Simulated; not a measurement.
# Sc3OsC4, BLYP: a self-consistent calculation at fixed positions

Program: an electronic-structure code (development build), plane waves with its own PAW datasets. The cell matches entry 4302611 of the Crystallography Open Database, at 0.981 times its volume per atom.

## Input

Lengths are in Å, energies in eV and positions fractional. Keys for the starting density, mixing and convergence are left out.

```yaml
crystal:
  lattice:
    - [0.0, 4.450565, 0.0]
    - [3.305682, 0.0, 0.0]
    - [1.652841, 2.225282, -6.138727]
  atoms:
    - { symbol: Sc, position: [0.5, 0.0, 0.0] }
    - { symbol: Sc, position: [0.19096, 0.19096, 0.61808] }
    - { symbol: Sc, position: [0.80904, 0.80904, 0.38192] }
    - { symbol: Os, position: [0.0, 0.5, 0.0] }
    - { symbol: C, position: [0.53279, 0.37139, 0.25722] }
    - { symbol: C, position: [0.20999, 0.37139, 0.25722] }
    - { symbol: C, position: [0.46721, 0.62861, 0.74278] }
    - { symbol: C, position: [0.79001, 0.62861, 0.74278] }
kpoints:
  mp_grid: { grid: [4, 6, 3], shift: [0.5, 0.5, 0.0] }
magnetization:
  spin_polarized: false
scf:
  occupations: { method: fermi_dirac, width: 0.0142 }
  lower_state_search: "off"
hamiltonian:
  pseudopotentials: { kind: paw }
  xc: blyp
basis:
  ecutwfc: 420
```

## Result

- Free energy: -18845.3361 eV per cell, -2355.6670 eV per atom (its zero depends on the PAW datasets)
- Energy extrapolated to zero smearing: -18845.3349 eV per cell
- Valence electrons: 65
- k-points at the start of the run: 36
- Spin: not polarised

Electrons near each atom are the smooth valence density's integral over a sphere (radii in Å: Sc 1.40, Os 1.40, C 1.06). The spheres may overlap, only waves up to 11 Å⁻¹ are summed, and the values aren't ionic charges.

| Atom | Electrons |
|---|---|
| Sc 1 | 10.10 |
| Sc 2 | 9.95 |
| Sc 3 | 9.95 |
| Os 4 | 15.22 |
| C 5 | 4.21 |
| C 6 | 4.21 |
| C 7 | 4.21 |
| C 8 | 4.21 |

Long-wave Fourier components of the smooth valence density, as its integral over the cell times exp(-iG·r), in electrons:

| h k l | d, Å | Re | Im |
|---|---|---|---|
| 0 0 1 | 6.139 | 8.74 | 0.00 |
| 1 0 0 | 4.184 | 5.21 | 0.00 |
| 1 0 1 | 4.184 | 5.21 | 0.00 |
| 0 1 0 | 3.192 | -5.07 | 0.00 |
| 0 1 1 | 3.192 | -5.08 | 0.00 |
| 0 0 2 | 3.069 | 7.32 | 0.00 |
| 1 0 -1 | 3.013 | -4.97 | 0.00 |
| 1 0 2 | 3.013 | -4.97 | 0.00 |
| 1 1 1 | 2.654 | 2.27 | 0.00 |
| 1 -1 0 | 2.654 | 2.27 | 0.00 |
| 0 1 2 | 2.572 | -5.79 | 0.00 |
| 0 1 -1 | 2.572 | -5.79 | 0.00 |
| 1 1 0 | 2.436 | -20.2 | 0.00 |
| 1 1 2 | 2.436 | -20.2 | 0.00 |

This state isn't known to be the ground state.
